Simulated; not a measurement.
# Lu2I2O2, a composed functional: a self-consistent calculation at fixed positions

Program: an electronic-structure code (development build), plane waves with its own PAW datasets. The cell is strained, with displaced atoms. It was generated, and needn't be a real material.

## Input

Lengths are in Å, energies in eV and positions fractional. Keys for the starting density, mixing and convergence are left out.

```yaml
crystal:
  lattice:
    - [3.680858, -0.029812, -0.103044]
    - [-0.029812, 3.758034, 0.097525]
    - [-0.2454, 0.232255, 9.068045]
  atoms:
    - { symbol: Lu, position: [0.719252, 0.732359, 0.383451] }
    - { symbol: Lu, position: [0.255001, 0.254768, 0.60954] }
    - { symbol: I, position: [0.249106, 0.269031, 0.172748] }
    - { symbol: I, position: [0.759695, 0.680411, 0.818826] }
    - { symbol: O, position: [0.785126, 0.2373, 0.488224] }
    - { symbol: O, position: [0.222023, 0.743242, 0.481526] }
kpoints:
  mp_grid: { grid: [5, 5, 2], shift: [0.5, 0.0, 0.0] }
magnetization:
  spin_polarized: false
scf:
  occupations: { method: fermi_dirac }
  lower_state_search: "off"
hamiltonian:
  pseudopotentials: { kind: paw }
  xc: { exchange: rpw86, correlation: lyp }
basis:
  ecutwfc: 420
```

## Result

- Free energy: -45862.9912 eV per cell, -7643.8319 eV per atom (its zero depends on the PAW datasets)
- Energy extrapolated to zero smearing: -45862.9912 eV per cell
- Valence electrons: 96
- k-points at the start of the run: 26
- Spin: not polarised

Electrons near each atom are the smooth valence density's integral over a sphere (radii in Å: Lu 1.40, I 1.40, O 0.95). The spheres may overlap, only waves up to 11 Å⁻¹ are summed, and the values aren't ionic charges.

| Atom | Electrons |
|---|---|
| Lu 1 | 23.44 |
| Lu 2 | 23.23 |
| I 3 | 15.22 |
| I 4 | 15.21 |
| O 5 | 5.92 |
| O 6 | 5.93 |

Long-wave Fourier components of the smooth valence density, as its integral over the cell times exp(-iG·r), in electrons:

| h k l | d, Å | Re | Im |
|---|---|---|---|
| 0 0 1 | 9.049 | -33.4 | -1.58 |
| 0 0 2 | 4.524 | 0.68 | 1.45 |
| 0 1 0 | 3.754 | -9.05 | -1.14 |
| 1 0 0 | 3.676 | -1.52 | -0.41 |
| 0 1 1 | 3.532 | 3.96 | -2.59 |
| 1 0 -1 | 3.473 | -1.79 | -2.19 |
| 0 1 -1 | 3.407 | -5.77 | 1.79 |
| 1 0 1 | 3.343 | 4.85 | 2.59 |
| 0 0 3 | 3.016 | -10.4 | -3.00 |
| 0 1 2 | 2.964 | -45.9 | -5.44 |
| 1 0 -2 | 2.932 | 49.6 | -0.33 |
| 0 1 -2 | 2.819 | 50.7 | 1.70 |
| 1 0 2 | 2.780 | -45.9 | -4.14 |
| 1 -1 0 | 2.645 | 40.4 | -1.20 |

This state isn't known to be the ground state.
